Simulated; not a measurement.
# BRh3Ho, PBE: a self-consistent calculation at fixed positions

Program: an electronic-structure code (development build), plane waves with its own PAW datasets. The cell matches entry 1511183 of the Crystallography Open Database, at 1.054 times its volume per atom.

## Input

Lengths are in Å, energies in eV and positions fractional. Keys for the starting density, mixing and convergence are left out.

```yaml
crystal:
  lattice:
    - [4.224491, 0.0, 0.0]
    - [0.0, 4.224491, 0.0]
    - [0.0, 0.0, 4.224491]
  atoms:
    - { symbol: B, position: [0.5, 0.5, 0.5] }
    - { symbol: Rh, position: [0.0, 0.5, 0.5] }
    - { symbol: Rh, position: [0.5, 0.0, 0.5] }
    - { symbol: Rh, position: [0.5, 0.5, 0.0] }
    - { symbol: Ho, position: [0.0, 0.0, 0.0] }
kpoints:
  mp_grid: { grid: [4, 4, 4], shift: [0.0, 0.0, 0.0] }
magnetization:
  spin_polarized: false
scf:
  occupations: { method: fermi_dirac }
  lower_state_search: "off"
hamiltonian:
  pseudopotentials: { kind: paw }
  xc: pbe
basis:
  ecutwfc: 420
```

## Result

- Free energy: -30684.7040 eV per cell, -6136.9408 eV per atom (its zero depends on the PAW datasets)
- Energy extrapolated to zero smearing: -30684.2844 eV per cell
- Valence electrons: 75
- k-points at the start of the run: 10
- Spin: not polarised

Electrons near each atom are the smooth valence density's integral over a sphere (radii in Å: B 1.15, Rh 1.40, Ho 1.40). The spheres may overlap, only waves up to 11 Å⁻¹ are summed, and the values aren't ionic charges.

| Atom | Electrons |
|---|---|
| B 1 | 3.34 |
| Rh 2 | 16.39 |
| Rh 3 | 16.39 |
| Rh 4 | 16.39 |
| Ho 5 | 19.03 |

Long-wave Fourier components of the smooth valence density, as its integral over the cell times exp(-iG·r), in electrons:

| h k l | d, Å | Re | Im |
|---|---|---|---|
| 0 0 1 | 4.224 | 1.07 | 0.00 |
| 0 1 0 | 4.224 | 1.07 | 0.00 |
| 1 0 0 | 4.224 | 1.07 | 0.00 |
| 0 1 1 | 2.987 | 4.16 | 0.00 |
| 0 1 -1 | 2.987 | 4.16 | 0.00 |
| 1 0 1 | 2.987 | 4.16 | 0.00 |
| 1 0 -1 | 2.987 | 4.16 | 0.00 |
| 1 1 0 | 2.987 | 4.16 | 0.00 |
| 1 -1 0 | 2.987 | 4.16 | 0.00 |
| 1 1 1 | 2.439 | 36.7 | 0.00 |
| 1 1 -1 | 2.439 | 36.7 | 0.00 |
| 1 -1 1 | 2.439 | 36.7 | 0.00 |
| 1 -1 -1 | 2.439 | 36.7 | 0.00 |
| 0 0 2 | 2.112 | 32.2 | 0.00 |

This state isn't known to be the ground state.
